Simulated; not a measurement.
# Na2Sc2Se4, PBE: a self-consistent calculation at fixed positions

Program: an electronic-structure code (development build), plane waves with its own PAW datasets. The cell is a slab in vacuum. It was generated, and needn't be a real material.

## Input

Lengths are in Å, energies in eV and positions fractional. Keys for the starting density, mixing and convergence are left out.

```yaml
crystal:
  lattice:
    - [6.709742, 0.0, 0.0]
    - [-2.447583, -7.031908, 0.0]
    - [0.0, 0.0, 12.322665]
  atoms:
    - { symbol: Na, position: [0.751572, 0.99492, 0.076067] }
    - { symbol: Na, position: [0.233817, 0.993885, 0.262242] }
    - { symbol: Sc, position: [0.230202, 0.488131, 0.070648] }
    - { symbol: Sc, position: [0.741012, 0.502497, 0.253716] }
    - { symbol: Se, position: [0.97489, 0.725328, 0.075013] }
    - { symbol: Se, position: [0.439517, 0.704407, 0.254379] }
    - { symbol: Se, position: [0.499795, 0.286017, 0.080919] }
    - { symbol: Se, position: [0.971887, 0.294326, 0.246939] }
kpoints:
  mp_grid: { grid: [3, 3, 1], shift: [0.0, 0.0, 0.0] }
magnetization:
  spin_polarized: false
scf:
  occupations: { method: fermi_dirac }
  lower_state_search: "off"
hamiltonian:
  pseudopotentials: { kind: paw }
  xc: pbe
basis:
  ecutwfc: 420
```

## Result

- Free energy: -29127.7209 eV per cell, -3640.9651 eV per atom (its zero depends on the PAW datasets)
- Energy extrapolated to zero smearing: -29127.7183 eV per cell
- Valence electrons: 104
- k-points at the start of the run: 5
- Spin: not polarised

Electrons near each atom are the smooth valence density's integral over a sphere (radii in Å: Na 1.40, Sc 1.40, Se 1.40). The spheres may overlap, only waves up to 11 Å⁻¹ are summed, and the values aren't ionic charges.

| Atom | Electrons |
|---|---|
| Na 1 | 8.18 |
| Na 2 | 8.17 |
| Sc 3 | 9.27 |
| Sc 4 | 9.34 |
| Se 5 | 14.94 |
| Se 6 | 14.92 |
| Se 7 | 14.95 |
| Se 8 | 15.01 |

Long-wave Fourier components of the smooth valence density, as its integral over the cell times exp(-iG·r), in electrons:

| h k l | d, Å | Re | Im |
|---|---|---|---|
| 0 0 1 | 12.323 | 43.9 | -73.8 |
| 0 1 0 | 7.032 | -16.5 | 0.26 |
| 1 0 0 | 6.337 | 2.10 | -0.46 |
| 0 0 2 | 6.161 | -19.8 | -36.5 |
| 0 1 1 | 6.107 | -6.40 | 11.5 |
| 0 1 -1 | 6.107 | -6.18 | -12.7 |
| 1 -1 0 | 5.738 | -3.36 | -1.17 |
| 1 0 1 | 5.635 | 0.74 | 0.76 |
| 1 0 -1 | 5.635 | 2.72 | 2.82 |
| 1 -1 1 | 5.202 | 7.49 | -4.87 |
| 1 -1 -1 | 5.202 | -2.18 | -14.7 |
| 0 1 2 | 4.634 | 2.75 | 5.54 |
| 0 1 -2 | 4.634 | 6.60 | -4.91 |
| 1 0 2 | 4.418 | 3.10 | 1.26 |

This state isn't known to be the ground state.
